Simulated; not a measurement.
# MnAuSb, PBE +U: a self-consistent calculation at fixed positions

Program: an electronic-structure code (development build), plane waves with its own PAW datasets. The cell is disordered. It was generated, and needn't be a real material.

## Input

Lengths are in Å, energies in eV and positions fractional. Keys for the starting density, mixing and convergence are left out.

```yaml
crystal:
  lattice:
    - [3.972327, 0.43324, 0.04342]
    - [-0.643654, 4.459455, 0.698344]
    - [-0.024884, 1.00846, 4.006145]
  atoms:
    - { symbol: Mn, position: [0.202019, 0.608692, 0.252548] }
    - { symbol: Au, position: [0.928594, 0.218472, 0.941388] }
    - { symbol: Sb, position: [0.489488, 0.999395, 0.562807] }
kpoints:
  mp_grid: { grid: [5, 4, 5], shift: [0.0, 0.5, 0.0] }
magnetization:
  spin_polarized: false
scf:
  occupations: { method: fermi_dirac }
  lower_state_search: "off"
hamiltonian:
  pseudopotentials: { kind: paw }
  xc: pbe
  hubbard:
    projectors: all-electron-ortho-atomic
    sites: [{ species: Mn, l: d, u_eff: 5.92 }]
basis:
  ecutwfc: 420
```

## Result

- Free energy: -23526.4902 eV per cell, -7842.1634 eV per atom (its zero depends on the PAW datasets)
- Energy extrapolated to zero smearing: -23526.4654 eV per cell
- Valence electrons: 49
- k-points at the start of the run: 50
- Spin: not polarised

Electrons near each atom are the smooth valence density's integral over a sphere (radii in Å: Mn 1.40, Au 1.40, Sb 1.40). The spheres may overlap, only waves up to 11 Å⁻¹ are summed, and the values aren't ionic charges.

| Atom | Electrons |
|---|---|
| Mn 1 | 14.06 |
| Au 2 | 17.79 |
| Sb 3 | 13.02 |

Eigenvalues of the Hubbard occupation matrices (for one spin):

- Mn 1 3d: 0.02 0.07 0.86 0.97 0.98

Long-wave Fourier components of the smooth valence density, as its integral over the cell times exp(-iG·r), in electrons:

| h k l | d, Å | Re | Im |
|---|---|---|---|
| 0 1 0 | 4.197 | 4.48 | -6.65 |
| 1 0 0 | 3.990 | 5.64 | -5.97 |
| 0 0 1 | 3.803 | 3.12 | -2.67 |
| 0 1 1 | 3.601 | 5.21 | 1.25 |
| 1 -1 0 | 2.964 | -20.1 | 16.4 |
| 1 1 0 | 2.824 | 2.08 | -0.09 |
| 1 0 1 | 2.820 | 5.88 | 2.55 |
| 1 0 -1 | 2.690 | 26.9 | 7.48 |
| 1 1 1 | 2.678 | 25.4 | -11.8 |
| 1 -1 -1 | 2.669 | 3.17 | 5.75 |
| 0 1 -1 | 2.392 | -13.6 | -18.8 |
| 0 2 1 | 2.244 | -20.5 | -4.91 |
| 1 -1 1 | 2.106 | 5.93 | 10.7 |
| 0 2 0 | 2.099 | 0.69 | -10.6 |

A later search on this cell and these settings reached a state 5.5 meV per atom lower, so the state above isn't the ground state.
